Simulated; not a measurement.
# N8, r2SCAN: a self-consistent calculation at fixed positions

Program: an electronic-structure code (development build), plane waves with its own PAW datasets. The cell is strained, with displaced atoms. It was generated, and needn't be a real material.

## Input

Lengths are in Å, energies in eV and positions fractional. Keys for the starting density, mixing and convergence are left out.

```yaml
crystal:
  lattice:
    - [5.75854067, 0.004243, 0.03360726]
    - [0.004243, 5.71555344, 0.01893129]
    - [0.03360726, 0.01893129, 5.71635441]
  atoms:
    - { symbol: "N", position: [0.04744942, 0.05933746, 0.06334997] }
    - { symbol: "N", position: [0.43645775, 0.94813524, 0.55733512] }
    - { symbol: "N", position: [0.55706289, 0.44489516, 0.93738041] }
    - { symbol: "N", position: [0.94340341, 0.56456945, 0.45098072] }
    - { symbol: "N", position: [0.95429414, 0.93258372, 0.94938958] }
    - { symbol: "N", position: [0.55829302, 0.07046906, 0.43126034] }
    - { symbol: "N", position: [0.46497779, 0.55480879, 0.06879243] }
    - { symbol: "N", position: [0.05166392, 0.44677633, 0.55237072] }
kpoints:
  mp_grid: { grid: [3, 3, 3], shift: [0.0, 0.0, 0.0] }
magnetization:
  spin_polarized: false
scf:
  occupations: { method: fermi_dirac }
  lower_state_search: "off"
hamiltonian:
  pseudopotentials: { kind: paw }
  xc: r2scan
basis:
  ecutwfc: 500
```

## Result

- Free energy: -3077.6580 eV per cell, -384.7073 eV per atom (its zero depends on the PAW datasets)
- Energy extrapolated to zero smearing: -3077.6580 eV per cell
- Valence electrons: 40
- k-points at the start of the run: 14
- Spin: not polarised

Electrons near each atom are the smooth valence density's integral over a sphere (radii in Å: N 1.02). The spheres may overlap, only waves up to 11 Å⁻¹ are summed, and the values aren't ionic charges.

| Atom | Electrons |
|---|---|
| N 1 | 5.46 |
| N 2 | 5.11 |
| N 3 | 5.48 |
| N 4 | 5.58 |
| N 5 | 5.46 |
| N 6 | 5.11 |
| N 7 | 5.48 |
| N 8 | 5.58 |

Long-wave Fourier components of the smooth valence density, as its integral over the cell times exp(-iG·r), in electrons:

| h k l | d, Å | Re | Im |
|---|---|---|---|
| 1 0 0 | 5.758 | 0.17 | 0.53 |
| 0 0 1 | 5.716 | -0.18 | -0.69 |
| 0 1 0 | 5.715 | -0.26 | 0.01 |
| 1 0 1 | 4.081 | 0.07 | 0.79 |
| 1 1 0 | 4.059 | 0.38 | -0.03 |
| 0 1 1 | 4.055 | 0.06 | -0.17 |
| 1 -1 0 | 4.054 | 0.40 | -1.55 |
| 1 0 -1 | 4.033 | -0.45 | 0.25 |
| 0 1 -1 | 4.028 | 0.51 | 0.71 |
| 1 1 1 | 3.330 | 22.7 | -0.86 |
| 1 -1 1 | 3.312 | 23.3 | -0.25 |
| 1 -1 -1 | 3.301 | 22.2 | 0.53 |
| 1 1 -1 | 3.290 | 22.1 | -0.19 |
| 2 0 0 | 2.879 | 19.5 | -0.48 |

This state isn't known to be the ground state.
